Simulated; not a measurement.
# NaMg2Sb2, a composed functional: a self-consistent calculation at fixed positions

Program: an electronic-structure code (development build), plane waves with its own PAW datasets. The cell is a known structure type with other elements put in, at an estimated volume. It was generated, and needn't be a real material.

## Input

Lengths are in Å, energies in eV and positions fractional. Keys for the starting density, mixing and convergence are left out.

```yaml
crystal:
  lattice:
    - [4.606093, 0.0, 0.0]
    - [-2.303046, 3.988995, 0.0]
    - [0.0, 0.0, 7.492314]
  atoms:
    - { symbol: Na, position: [0.0, 0.0, 0.0] }
    - { symbol: Mg, position: [0.3333, 0.6667, 0.6315] }
    - { symbol: Mg, position: [0.6667, 0.3333, 0.3685] }
    - { symbol: Sb, position: [0.3333, 0.6667, 0.246] }
    - { symbol: Sb, position: [0.6667, 0.3333, 0.754] }
kpoints:
  mp_grid: { grid: [3, 3, 1], shift: [0, 0, 0] }
magnetization:
  spin_polarized: false
scf:
  occupations: { method: fermi_dirac, width: 0.038 }
hamiltonian:
  pseudopotentials: { kind: paw }
  xc: { exchange: pbe, correlation: pbe, exx: { coeff: 0.385 } }
basis:
  ecutwfc: 420
```

## Result

The hybrid ran on the mesh above. Its free energy and density were then corrected to a 5×5×3 mesh, by adding the change that a PBE run showed between the two meshes.

- Free energy: -18317.4797 eV per cell, -3663.4959 eV per atom (its zero depends on the PAW datasets)
- Valence electrons: 59
- k-points at the start of the run: 4
- Spin: not polarised

Electrons near each atom are the smooth valence density's integral over a sphere (radii in Å: Na 1.40, Mg 1.40, Sb 1.40). The spheres may overlap, only waves up to 11 Å⁻¹ are summed, and the values aren't ionic charges.

| Atom | Electrons |
|---|---|
| Na 1 | 8.26 |
| Mg 2 | 8.92 |
| Mg 3 | 8.92 |
| Sb 4 | 13.19 |
| Sb 5 | 13.19 |

Long-wave Fourier components of the smooth valence density, as its integral over the cell times exp(-iG·r), in electrons:

| h k l | d, Å | Re | Im |
|---|---|---|---|
| 0 0 1 | 7.492 | -3.43 | 0.00 |
| 0 1 0 | 3.989 | -11.5 | 0.00 |
| 1 0 0 | 3.989 | -11.5 | 0.00 |
| 1 -1 0 | 3.989 | -11.5 | 0.00 |
| 0 0 2 | 3.746 | -15.0 | 0.00 |
| 0 1 1 | 3.521 | 19.7 | 0.00 |
| 0 1 -1 | 3.521 | 4.07 | 0.00 |
| 1 0 1 | 3.521 | 4.07 | 0.00 |
| 1 0 -1 | 3.521 | 19.7 | 0.00 |
| 1 -1 1 | 3.521 | 19.8 | 0.00 |
| 1 -1 -1 | 3.521 | 4.06 | 0.00 |
| 0 1 2 | 2.731 | 27.4 | 0.00 |
| 0 1 -2 | 2.731 | 2.69 | 0.00 |
| 1 0 2 | 2.731 | 2.69 | 0.00 |

This state isn't known to be the ground state.
